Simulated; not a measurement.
# Co15Y3Ir10Si2, r2SCAN: a self-consistent calculation at fixed positions

Program: an electronic-structure code (development build), plane waves with its own PAW datasets. The cell is a stack of two films. It was generated, and needn't be a real material.

## Input

Lengths are in Å, energies in eV and positions fractional. Keys for the starting density, mixing and convergence are left out.

```yaml
crystal:
  lattice:
    - [4.901481, -0.001856, -0.076596]
    - [-2.449133, -4.351618, 0.041717]
    - [-0.315829, -0.016278, 20.235917]
  atoms:
    - { symbol: Co, position: [0.400257, 0.963671, 0.146415] }
    - { symbol: Co, position: [0.42211, 0.045412, 0.338105] }
    - { symbol: Co, position: [0.411703, 0.014777, 0.518778] }
    - { symbol: Co, position: [0.054691, 0.326535, 0.150515] }
    - { symbol: Co, position: [0.099903, 0.334794, 0.33635] }
    - { symbol: Co, position: [0.034077, 0.310746, 0.52774] }
    - { symbol: Co, position: [0.748313, 0.184307, 0.054161] }
    - { symbol: Co, position: [0.748812, 0.200147, 0.242518] }
    - { symbol: Co, position: [0.784618, 0.200737, 0.437721] }
    - { symbol: Co, position: [0.279309, 0.175258, 0.054948] }
    - { symbol: Co, position: [0.23924, 0.165456, 0.2404] }
    - { symbol: Co, position: [0.249328, 0.179954, 0.432742] }
    - { symbol: Co, position: [0.22031, 0.68185, 0.046999] }
    - { symbol: Co, position: [0.246228, 0.682698, 0.240289] }
    - { symbol: Co, position: [0.238897, 0.702791, 0.429871] }
    - { symbol: "Y", position: [0.743879, 0.675606, 0.13897] }
    - { symbol: "Y", position: [0.77146, 0.698338, 0.328558] }
    - { symbol: "Y", position: [0.733804, 0.662137, 0.522715] }
    - { symbol: Ir, position: [0.998664, 0.512286, 0.625872] }
    - { symbol: Ir, position: [0.032225, 0.543771, 0.832666] }
    - { symbol: Ir, position: [0.510154, 0.048157, 0.632932] }
    - { symbol: Ir, position: [0.514913, 0.037292, 0.835976] }
    - { symbol: Ir, position: [0.054533, 0.061244, 0.638955] }
    - { symbol: Ir, position: [0.032085, 0.067249, 0.841227] }
    - { symbol: Ir, position: [0.220546, 0.895751, 0.729529] }
    - { symbol: Ir, position: [0.181912, 0.860761, 0.936654] }
    - { symbol: Ir, position: [0.860707, 0.207795, 0.7338] }
    - { symbol: Ir, position: [0.836709, 0.203634, 0.93842] }
    - { symbol: Si, position: [0.521881, 0.559134, 0.732775] }
    - { symbol: Si, position: [0.532691, 0.534453, 0.936739] }
kpoints:
  mp_grid: { grid: [4, 4, 1], shift: [0.0, 0.5, 0.0] }
magnetization:
  spin_polarized: false
scf:
  occupations: { method: fermi_dirac, width: 0.0305 }
  lower_state_search: "off"
hamiltonian:
  pseudopotentials: { kind: paw }
  xc: r2scan
basis:
  ecutwfc: 500
```

## Result

- Free energy: -209298.3970 eV per cell, -6976.6132 eV per atom (its zero depends on the PAW datasets)
- Energy extrapolated to zero smearing: -209298.3194 eV per cell
- Valence electrons: 466
- k-points at the start of the run: 8
- Spin: not polarised

Electrons near each atom are the smooth valence density's integral over a sphere (radii in Å: Co 1.39, Y 1.40, Ir 1.40, Si 1.40). The spheres may overlap, only waves up to 11 Å⁻¹ are summed, and the values aren't ionic charges.

| Atom | Electrons |
|---|---|
| Co 1 | 17.05 |
| Co 2 | 16.98 |
| Co 3 | 17.15 |
| Co 4 | 16.99 |
| Co 5 | 16.96 |
| Co 6 | 17.29 |
| Co 7 | 16.96 |
| Co 8 | 16.98 |
| Co 9 | 17.19 |
| Co 10 | 16.79 |
| Co 11 | 17.01 |
| Co 12 | 17.14 |
| Co 13 | 16.82 |
| Co 14 | 16.97 |
| Co 15 | 16.95 |
| Y 16 | 8.93 |
| Y 17 | 8.91 |
| Y 18 | 9.01 |
| Ir 19 | 16.61 |
| Ir 20 | 16.67 |
| Ir 21 | 16.86 |
| Ir 22 | 16.81 |
| Ir 23 | 16.90 |
| Ir 24 | 16.77 |
| Ir 25 | 16.71 |
| Ir 26 | 16.24 |
| Ir 27 | 16.59 |
| Ir 28 | 16.22 |
| Si 29 | 2.93 |
| Si 30 | 2.91 |

Long-wave Fourier components of the smooth valence density, as its integral over the cell times exp(-iG·r), in electrons:

| h k l | d, Å | Re | Im |
|---|---|---|---|
| 0 0 1 | 20.229 | -12.7 | -22.7 |
| 0 0 2 | 10.114 | -4.13 | -3.02 |
| 0 0 3 | 6.743 | -15.5 | -7.94 |
| 0 0 4 | 5.057 | -7.41 | -4.71 |
| 0 1 0 | 4.353 | 77.6 | -79.2 |
| 1 0 0 | 4.271 | 51.2 | -71.1 |
| 1 -1 0 | 4.268 | -111 | 11.4 |
| 0 1 1 | 4.257 | -15.2 | 29.6 |
| 0 1 -1 | 4.254 | 20.6 | -4.46 |
| 1 0 -1 | 4.202 | 30.8 | -24.3 |
| 1 -1 -1 | 4.200 | -20.0 | 0.81 |
| 1 0 1 | 4.157 | -25.6 | 32.1 |
| 1 -1 1 | 4.153 | 7.38 | -5.21 |
| 0 0 5 | 4.046 | -5.80 | -48.4 |

This state isn't known to be the ground state.
